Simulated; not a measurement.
# PbCdLi2, PBE: a self-consistent calculation at fixed positions

Program: an electronic-structure code (development build), plane waves with its own PAW datasets. The cell matches entry 1524769 of the Crystallography Open Database, at 0.911 times its volume per atom.

## Input

Lengths are in Å, energies in eV and positions fractional. Keys for the starting density, mixing and convergence are left out.

```yaml
crystal:
  lattice:
    - [0.0, 3.314567, 3.314567]
    - [3.314567, 0.0, 3.314567]
    - [3.314567, 3.314567, 0.0]
  atoms:
    - { symbol: Pb, position: [0.5, 0.5, 0.5] }
    - { symbol: Cd, position: [0.0, 0.0, 0.0] }
    - { symbol: Li, position: [0.25, 0.25, 0.25] }
    - { symbol: Li, position: [0.75, 0.75, 0.75] }
kpoints:
  mp_grid: { grid: [5, 5, 5], shift: [0.0, 0.0, 0.0] }
magnetization:
  spin_polarized: false
scf:
  occupations: { method: fermi_dirac }
  lower_state_search: "off"
hamiltonian:
  pseudopotentials: { kind: paw }
  xc: pbe
basis:
  ecutwfc: 420
```

## Result

- Free energy: -20571.2234 eV per cell, -5142.8058 eV per atom (its zero depends on the PAW datasets)
- Energy extrapolated to zero smearing: -20571.1911 eV per cell
- Valence electrons: 40
- k-points at the start of the run: 10
- Spin: not polarised

Electrons near each atom are the smooth valence density's integral over a sphere (radii in Å: Pb 1.40, Cd 1.40, Li 1.40). The spheres may overlap, only waves up to 11 Å⁻¹ are summed, and the values aren't ionic charges.

| Atom | Electrons |
|---|---|
| Pb 1 | 12.12 |
| Cd 2 | 18.76 |
| Li 3 | 2.81 |
| Li 4 | 2.81 |

Long-wave Fourier components of the smooth valence density, as the integral over the cell of the density times exp(-iG·r), in electrons:

| h k l | d, Å | Re | Im |
|---|---|---|---|
| 1 1 1 | 3.827 | 6.14 | 0.00 |
| 0 0 1 | 3.827 | 6.14 | 0.00 |
| 0 1 0 | 3.827 | 6.14 | 0.00 |
| 1 0 0 | 3.827 | 6.14 | 0.00 |
| 0 1 1 | 3.315 | 18.7 | 0.00 |
| 1 0 1 | 3.315 | 18.7 | 0.00 |
| 1 1 0 | 3.315 | 18.7 | 0.00 |
| 1 1 2 | 2.344 | 19.6 | 0.00 |
| 1 2 1 | 2.344 | 19.6 | 0.00 |
| 1 -1 0 | 2.344 | 19.6 | 0.00 |
| 2 1 1 | 2.344 | 19.6 | 0.00 |
| 0 1 -1 | 2.344 | 19.6 | 0.00 |
| 1 0 -1 | 2.344 | 19.6 | 0.00 |
| 0 1 2 | 1.999 | 4.99 | 0.00 |

This state isn't known to be the ground state.
